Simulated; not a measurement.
# SrCoO3, a composed functional: a self-consistent calculation at fixed positions

Program: an electronic-structure code (development build), plane waves with its own PAW datasets. The cell is a known structure type with other elements put in, at an estimated volume. It was generated, and needn't be a real material.

## Input

Lengths are in Å, energies in eV and positions fractional. Keys for the starting density, mixing and convergence are left out.

```yaml
crystal:
  lattice:
    - [4.001877, 0.0, 0.0]
    - [0.0, 4.001877, 0.0]
    - [0.0, 0.0, 4.001877]
  atoms:
    - { symbol: Sr, position: [0.0, 0.0, 0.0] }
    - { symbol: Co, position: [0.5, 0.5, 0.5], spin: 3.0 }
    - { symbol: O, position: [0.5, 0.5, 0.0] }
    - { symbol: O, position: [0.0, 0.5, 0.5] }
    - { symbol: O, position: [0.5, 0.0, 0.5] }
kpoints:
  mp_grid: { grid: [5, 5, 5], shift: [0, 0, 0] }
magnetization:
  spin_polarized: true
scf:
  occupations: { method: fermi_dirac }
hamiltonian:
  pseudopotentials: { kind: paw }
  xc: { exchange: pbe, correlation: pbe, exx: { coeff: 0.408 } }
basis:
  ecutwfc: 420
```

## Result

- Free energy: -10374.2168 eV per cell, -2074.8434 eV per atom (its zero depends on the PAW datasets)
- Energy extrapolated to zero smearing: -10374.2168 eV per cell
- Valence electrons: 45
- k-points at the start of the run: 10
- Spin: collinear
- Total spin moment of the cell: about 5.0 μB

Electrons near each atom are the smooth valence density's integral over a sphere (radii in Å: Sr 1.40, Co 1.39, O 0.95). The spheres may overlap, only waves up to 11 Å⁻¹ are summed, and the values aren't ionic charges. The spin moments are the program's own, from other spheres that don't overlap.

| Atom | Electrons | Spin moment, μB |
|---|---|---|
| Sr 1 | 7.90 | -0.01 |
| Co 2 | 16.72 | 3.28 |
| O 3 | 5.73 | 0.31 |
| O 4 | 5.71 | 0.32 |
| O 5 | 5.53 | 0.88 |

Long-wave Fourier components of the smooth valence density, as its integral over the cell times exp(-iG·r), in electrons:

| h k l | d, Å | Re | Im |
|---|---|---|---|
| 0 0 1 | 4.002 | -12.6 | 0.00 |
| 0 1 0 | 4.002 | -13.2 | 0.00 |
| 1 0 0 | 4.002 | -12.7 | 0.00 |
| 0 1 1 | 2.830 | 12.0 | 0.00 |
| 0 1 -1 | 2.830 | 12.0 | 0.00 |
| 1 0 1 | 2.830 | 11.6 | 0.00 |
| 1 0 -1 | 2.830 | 11.6 | 0.00 |
| 1 1 0 | 2.830 | 11.8 | 0.00 |
| 1 -1 0 | 2.830 | 11.8 | 0.00 |
| 1 1 1 | 2.311 | 3.48 | 0.00 |
| 1 1 -1 | 2.311 | 3.48 | 0.00 |
| 1 -1 1 | 2.311 | 3.48 | 0.00 |
| 1 -1 -1 | 2.311 | 3.48 | 0.00 |
| 0 0 2 | 2.001 | 20.8 | 0.00 |

This state isn't known to be the ground state.
